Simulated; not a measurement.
# Sr2GaTaO6, PBE: a self-consistent calculation at fixed positions

Program: an electronic-structure code (development build), plane waves with its own PAW datasets. The cell is strained, with displaced atoms. It was generated, and needn't be a real material.

## Input

Lengths are in Å, energies in eV and positions fractional. Keys for the starting density, mixing and convergence are left out.

```yaml
crystal:
  lattice:
    - [-0.062234, 5.520914, -0.003566]
    - [5.530196, -0.062234, -0.005529]
    - [2.737896, 2.731865, -3.934852]
  atoms:
    - { symbol: Sr, position: [0.755527, 0.252142, 0.489998] }
    - { symbol: Sr, position: [0.237176, 0.746593, 0.495791] }
    - { symbol: Ga, position: [0.010104, 0.011406, 0.995757] }
    - { symbol: Ta, position: [0.492368, 0.49547, 0.009167] }
    - { symbol: O, position: [0.251854, 0.248245, 0.511712] }
    - { symbol: O, position: [0.750229, 0.751828, 0.487234] }
    - { symbol: O, position: [0.238089, 0.286393, 0.983951] }
    - { symbol: O, position: [0.280326, 0.773029, 0.986699] }
    - { symbol: O, position: [0.75438, 0.735776, 0.013552] }
    - { symbol: O, position: [0.730603, 0.226141, 0.995874] }
kpoints:
  mp_grid: { grid: [4, 4, 5], shift: [0.5, 0.5, 0.5] }
magnetization:
  spin_polarized: false
scf:
  occupations: { method: fermi_dirac }
  lower_state_search: "off"
hamiltonian:
  pseudopotentials: { kind: paw }
  xc: pbe
basis:
  ecutwfc: 420
```

## Result

- Free energy: -24220.4774 eV per cell, -2422.0477 eV per atom (its zero depends on the PAW datasets)
- Energy extrapolated to zero smearing: -24220.4774 eV per cell
- Valence electrons: 82
- k-points at the start of the run: 40
- Spin: not polarised

Electrons near each atom are the smooth valence density's integral over a sphere (radii in Å: Sr 1.40, Ga 1.40, Ta 1.40, O 0.95). The spheres may overlap, only waves up to 11 Å⁻¹ are summed, and the values aren't ionic charges.

| Atom | Electrons |
|---|---|
| Sr 1 | 8.07 |
| Sr 2 | 8.07 |
| Ga 3 | 13.22 |
| Ta 4 | 12.13 |
| O 5 | 5.79 |
| O 6 | 5.76 |
| O 7 | 5.83 |
| O 8 | 5.79 |
| O 9 | 5.78 |
| O 10 | 5.76 |

Long-wave Fourier components of the smooth valence density, as its integral over the cell times exp(-iG·r), in electrons:

| h k l | d, Å | Re | Im |
|---|---|---|---|
| 0 1 1 | 4.527 | 2.80 | -0.10 |
| 1 0 1 | 4.520 | 2.06 | -0.31 |
| 0 1 0 | 4.518 | 1.28 | -0.85 |
| 1 0 0 | 4.514 | 1.11 | -0.94 |
| 1 -1 0 | 3.951 | 16.3 | 1.28 |
| 0 0 1 | 3.930 | 16.5 | -0.15 |
| 1 1 1 | 3.863 | 16.1 | -1.21 |
| 1 -1 -1 | 2.787 | 14.3 | 1.70 |
| 1 -1 1 | 2.786 | 13.9 | 1.31 |
| 0 2 1 | 2.765 | 14.7 | 0.06 |
| 2 0 1 | 2.760 | 14.6 | -0.33 |
| 1 1 2 | 2.758 | 13.9 | 0.94 |
| 1 1 0 | 2.752 | 13.7 | -0.29 |
| 1 -2 -1 | 2.378 | 0.94 | -0.07 |

This state isn't known to be the ground state.
